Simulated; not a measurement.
# AgLa, r2SCAN: a self-consistent calculation at fixed positions

Program: an electronic-structure code (development build), plane waves with its own PAW datasets. The cell is a known structure type with other elements put in, at an estimated volume. It was generated, and needn't be a real material.

## Input

Lengths are in Å, energies in eV and positions fractional. Keys for the starting density, mixing and convergence are left out.

```yaml
crystal:
  lattice:
    - [3.83138, 0.0, 0.0]
    - [0.0, 3.83138, 0.0]
    - [0.0, 0.0, 3.83138]
  atoms:
    - { symbol: Ag, position: [0.0, 0.0, 0.0] }
    - { symbol: La, position: [0.5, 0.5, 0.5] }
kpoints:
  mp_grid: { grid: [5, 5, 5], shift: [0.0, 0.0, 0.0] }
magnetization:
  spin_polarized: false
scf:
  occupations: { method: fermi_dirac }
  lower_state_search: "off"
hamiltonian:
  pseudopotentials: { kind: paw }
  xc: r2scan
basis:
  ecutwfc: 500
```

## Result

- Free energy: -13869.1657 eV per cell, -6934.5828 eV per atom (its zero depends on the PAW datasets)
- Energy extrapolated to zero smearing: -13869.1326 eV per cell
- Valence electrons: 30
- k-points at the start of the run: 10
- Spin: not polarised

Electrons near each atom are the smooth valence density's integral over a sphere (radii in Å: Ag 1.40, La 1.40). The spheres may overlap, only waves up to 11 Å⁻¹ are summed, and the values aren't ionic charges.

| Atom | Electrons |
|---|---|
| Ag 1 | 18.11 |
| La 2 | 8.15 |

Long-wave Fourier components of the smooth valence density, as its integral over the cell times exp(-iG·r), in electrons:

| h k l | d, Å | Re | Im |
|---|---|---|---|
| 0 0 1 | 3.831 | 9.13 | 0.00 |
| 0 1 0 | 3.831 | 9.13 | 0.00 |
| 1 0 0 | 3.831 | 9.13 | 0.00 |
| 0 1 1 | 2.709 | 14.9 | 0.00 |
| 0 1 -1 | 2.709 | 14.9 | 0.00 |
| 1 0 1 | 2.709 | 14.9 | 0.00 |
| 1 0 -1 | 2.709 | 14.9 | 0.00 |
| 1 1 0 | 2.709 | 14.9 | 0.00 |
| 1 -1 0 | 2.709 | 14.9 | 0.00 |
| 1 1 1 | 2.212 | 7.29 | 0.00 |
| 1 1 -1 | 2.212 | 7.29 | 0.00 |
| 1 -1 1 | 2.212 | 7.29 | 0.00 |
| 1 -1 -1 | 2.212 | 7.29 | 0.00 |
| 0 0 2 | 1.916 | 8.97 | 0.00 |

This state isn't known to be the ground state.
